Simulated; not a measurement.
# AuPbTbYb3Te3, a composed functional: a self-consistent calculation at fixed positions

Program: an electronic-structure code (development build), plane waves with its own PAW datasets. The cell is a stack of two films. It was generated, and needn't be a real material.

## Input

Lengths are in Å, energies in eV and positions fractional. Keys for the starting density, mixing and convergence are left out.

```yaml
crystal:
  lattice:
    - [4.641437, 0.000138, -0.001978]
    - [0.000138, 4.647878, -0.008064]
    - [-0.005614, -0.022882, 13.165295]
  atoms:
    - { symbol: Au, position: [0.627421, 0.871339, 0.058344] }
    - { symbol: Pb, position: [0.049727, 0.903667, 0.217937] }
    - { symbol: Tb, position: [0.530324, 0.362911, 0.207636] }
    - { symbol: Yb, position: [0.204145, 0.489398, 0.409418] }
    - { symbol: Yb, position: [0.736003, 0.011457, 0.640467] }
    - { symbol: Yb, position: [0.225516, 0.460416, 0.85922] }
    - { symbol: Te, position: [0.719563, 0.022961, 0.400925] }
    - { symbol: Te, position: [0.247132, 0.486567, 0.633139] }
    - { symbol: Te, position: [0.654263, 0.027537, 0.861793] }
kpoints:
  mp_grid: { grid: [4, 4, 2], shift: [0.0, 0.0, 0.0] }
magnetization:
  spin_polarized: false
scf:
  occupations: { method: fermi_dirac }
  lower_state_search: "off"
hamiltonian:
  pseudopotentials: { kind: paw }
  xc: { exchange: { slater: 0.84, pbe: 0.16 }, correlation: pbesol }
basis:
  ecutwfc: 420
```

## Result

- Free energy: -95218.6434 eV per cell, -10579.8493 eV per atom (its zero depends on the PAW datasets)
- Energy extrapolated to zero smearing: -95218.1019 eV per cell
- Valence electrons: 172
- k-points at the start of the run: 20
- Spin: not polarised

Electrons near each atom are the smooth valence density's integral over a sphere (radii in Å: Au 1.40, Pb 1.40, Tb 1.40, Yb 1.40, Te 1.40). The spheres may overlap, only waves up to 11 Å⁻¹ are summed, and the values aren't ionic charges.

| Atom | Electrons |
|---|---|
| Au 1 | 17.79 |
| Pb 2 | 12.15 |
| Tb 3 | 16.88 |
| Yb 4 | 22.07 |
| Yb 5 | 22.01 |
| Yb 6 | 22.02 |
| Te 7 | 14.19 |
| Te 8 | 14.21 |
| Te 9 | 14.24 |

Long-wave Fourier components of the smooth valence density, as its integral over the cell times exp(-iG·r), in electrons:

| h k l | d, Å | Re | Im |
|---|---|---|---|
| 0 0 1 | 13.165 | -7.87 | 0.23 |
| 0 0 2 | 6.583 | -11.5 | 8.19 |
| 0 1 0 | 4.648 | 2.44 | -6.99 |
| 1 0 0 | 4.641 | -17.7 | 1.69 |
| 0 0 3 | 4.388 | -3.98 | 5.94 |
| 0 1 -1 | 4.388 | 2.70 | 6.81 |
| 1 0 -1 | 4.378 | -17.5 | 4.06 |
| 0 1 1 | 4.378 | 11.4 | 9.43 |
| 1 0 1 | 4.376 | -14.4 | 8.56 |
| 0 1 -2 | 3.803 | -7.50 | 36.9 |
| 1 0 -2 | 3.795 | -29.7 | -6.75 |
| 1 0 2 | 3.792 | 26.7 | 14.0 |
| 0 1 2 | 3.791 | 13.3 | -12.7 |
| 0 0 4 | 3.291 | -57.5 | 22.0 |

This state isn't known to be the ground state.
